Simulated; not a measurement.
# O10Pb4Cr2, r2SCAN +U: a self-consistent calculation at fixed positions

Program: an electronic-structure code (development build), plane waves with its own PAW datasets. The cell is a known structure type with other elements put in, at an estimated volume. It was generated, and needn't be a real material.

## Input

Lengths are in Å, energies in eV and positions fractional. Keys for the starting density, mixing and convergence are left out.

```yaml
crystal:
  lattice:
    - [0.0, 5.689716, 0.0]
    - [7.017205, -2.844858, 0.0]
    - [2.959864, 0.0, -6.559653]
  atoms:
    - { symbol: O, position: [0.0982, 0.7058, 0.7858] }
    - { symbol: O, position: [0.3924, 0.2942, 0.2142] }
    - { symbol: O, position: [0.9018, 0.2942, 0.2142] }
    - { symbol: O, position: [0.6076, 0.7058, 0.7858] }
    - { symbol: O, position: [0.7007, 0.4014, 0.6925] }
    - { symbol: O, position: [0.2993, 0.5986, 0.3075] }
    - { symbol: Pb, position: [0.5132, 0.0264, 0.742] }
    - { symbol: Pb, position: [0.4868, 0.9736, 0.258] }
    - { symbol: Pb, position: [0.1374, 0.2748, 0.8834] }
    - { symbol: Pb, position: [0.8626, 0.7252, 0.1166] }
    - { symbol: O, position: [0.0848, 0.1696, 0.6015] }
    - { symbol: O, position: [0.9152, 0.8304, 0.3985] }
    - { symbol: O, position: [0.2541, 0.0, 0.0] }
    - { symbol: O, position: [0.7459, 0.0, 0.0] }
    - { symbol: Cr, position: [0.8324, 0.6648, 0.661], spin: 3.0 }
    - { symbol: Cr, position: [0.1676, 0.3352, 0.339], spin: 3.0 }
kpoints:
  mp_grid: { grid: [4, 3, 3], shift: [0.5, 0.5, 0.0] }
magnetization:
  spin_polarized: true
scf:
  occupations: { method: fermi_dirac, width: 0.0405 }
hamiltonian:
  pseudopotentials: { kind: paw }
  xc: r2scan
  hubbard:
    sites: [{ species: Cr, l: d, u_eff: 2.78 }]
    projectors: all-electron-ortho-atomic
basis:
  ecutwfc: 500
```

## Result

- Free energy: -60126.7035 eV per cell, -3757.9190 eV per atom (its zero depends on the PAW datasets)
- Energy extrapolated to zero smearing: -60126.7035 eV per cell
- Valence electrons: 144
- k-points at the start of the run: 18
- Spin: collinear, with every site's spin moment under 0.01 μB

Electrons near each atom are the smooth valence density's integral over a sphere (radii in Å: O 0.95, Pb 1.40, Cr 1.40). The spheres may overlap, only waves up to 11 Å⁻¹ are summed, and the values aren't ionic charges.

| Atom | Electrons |
|---|---|
| O 1 | 5.59 |
| O 2 | 5.59 |
| O 3 | 5.59 |
| O 4 | 5.59 |
| O 5 | 5.59 |
| O 6 | 5.59 |
| Pb 7 | 11.88 |
| Pb 8 | 11.88 |
| Pb 9 | 11.86 |
| Pb 10 | 11.86 |
| O 11 | 5.61 |
| O 12 | 5.61 |
| O 13 | 5.71 |
| O 14 | 5.71 |
| Cr 15 | 15.23 |
| Cr 16 | 15.23 |

Long-wave Fourier components of the smooth valence density, as its integral over the cell times exp(-iG·r), in electrons:

| h k l | d, Å | Re | Im |
|---|---|---|---|
| 0 0 1 | 6.560 | 6.52 | 0.00 |
| 0 1 0 | 6.396 | 8.30 | 0.00 |
| 0 1 1 | 5.968 | 3.59 | 0.00 |
| 1 0 0 | 5.199 | 10.3 | 0.00 |
| 1 -1 0 | 5.199 | 10.3 | 0.00 |
| 1 0 1 | 4.453 | -15.9 | 0.00 |
| 1 -1 -1 | 4.453 | -15.9 | 0.00 |
| 0 1 -1 | 3.855 | 18.6 | 0.00 |
| 1 0 -1 | 3.779 | 12.1 | 0.00 |
| 1 -1 1 | 3.779 | 12.1 | 0.00 |
| 0 1 2 | 3.576 | 21.7 | 0.00 |
| 1 1 1 | 3.542 | 10.7 | 0.00 |
| 1 -2 -1 | 3.542 | 10.7 | 0.00 |
| 0 2 1 | 3.496 | 24.5 | 0.00 |

This state isn't known to be the ground state.
